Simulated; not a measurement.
# O7As2Ni2, PBE: a self-consistent calculation at fixed positions

Program: an electronic-structure code (development build), plane waves with its own PAW datasets. The cell is a known structure type with other elements put in, at an estimated volume. It was generated, and needn't be a real material.

## Input

Lengths are in Å, energies in eV and positions fractional. Keys for the starting density, mixing and convergence are left out.

```yaml
crystal:
  lattice:
    - [3.187599, 4.118607, 0.0]
    - [3.187599, -4.118607, 0.0]
    - [1.10589, 0.0, -4.475401]
  atoms:
    - { symbol: O, position: [0.395, 0.065, 0.292] }
    - { symbol: O, position: [0.935, 0.605, 0.708] }
    - { symbol: O, position: [0.605, 0.935, 0.708] }
    - { symbol: O, position: [0.065, 0.395, 0.292] }
    - { symbol: As, position: [0.23, 0.23, 0.108] }
    - { symbol: As, position: [0.77, 0.77, 0.892] }
    - { symbol: O, position: [0.406, 0.406, 0.761] }
    - { symbol: O, position: [0.594, 0.594, 0.239] }
    - { symbol: O, position: [0.0, 0.0, 0.0] }
    - { symbol: Ni, position: [0.303, 0.697, 0.5] }
    - { symbol: Ni, position: [0.697, 0.303, 0.5] }
kpoints:
  mp_grid: { grid: [4, 4, 4], shift: [0.0, 0.0, 0.0] }
magnetization:
  spin_polarized: false
scf:
  occupations: { method: fermi_dirac }
  lower_state_search: "off"
hamiltonian:
  pseudopotentials: { kind: paw }
  xc: pbe
basis:
  ecutwfc: 420
```

## Result

- Free energy: -25354.3415 eV per cell, -2304.9401 eV per atom (its zero depends on the PAW datasets)
- Energy extrapolated to zero smearing: -25354.2212 eV per cell
- Valence electrons: 108
- k-points at the start of the run: 24
- Spin: not polarised

Electrons near each atom are the smooth valence density's integral over a sphere (radii in Å: O 0.95, As 1.40, Ni 1.38). The spheres may overlap, only waves up to 11 Å⁻¹ are summed, and the values aren't ionic charges.

| Atom | Electrons |
|---|---|
| O 1 | 5.91 |
| O 2 | 5.91 |
| O 3 | 5.91 |
| O 4 | 5.91 |
| As 5 | 17.52 |
| As 6 | 17.52 |
| O 7 | 5.79 |
| O 8 | 5.79 |
| O 9 | 6.05 |
| Ni 10 | 17.92 |
| Ni 11 | 17.92 |

Long-wave Fourier components of the smooth valence density, as its integral over the cell times exp(-iG·r), in electrons:

| h k l | d, Å | Re | Im |
|---|---|---|---|
| 0 1 0 | 4.948 | -9.51 | 0.00 |
| 1 0 0 | 4.948 | -9.51 | 0.00 |
| 0 0 1 | 4.475 | -12.0 | 0.00 |
| 1 -1 0 | 4.119 | 4.64 | 0.00 |
| 0 1 1 | 3.690 | -2.04 | 0.00 |
| 1 0 1 | 3.690 | -2.04 | 0.00 |
| 1 1 0 | 3.095 | -1.64 | 0.00 |
| 0 1 -1 | 3.042 | 30.6 | 0.00 |
| 1 0 -1 | 3.042 | 30.6 | 0.00 |
| 1 -1 1 | 3.031 | 44.0 | 0.00 |
| 1 -1 -1 | 3.031 | 44.0 | 0.00 |
| 1 1 1 | 2.890 | -47.0 | 0.00 |
| 1 -2 0 | 2.510 | 18.4 | 0.00 |
| 2 -1 0 | 2.510 | 18.4 | 0.00 |

This state isn't known to be the ground state.
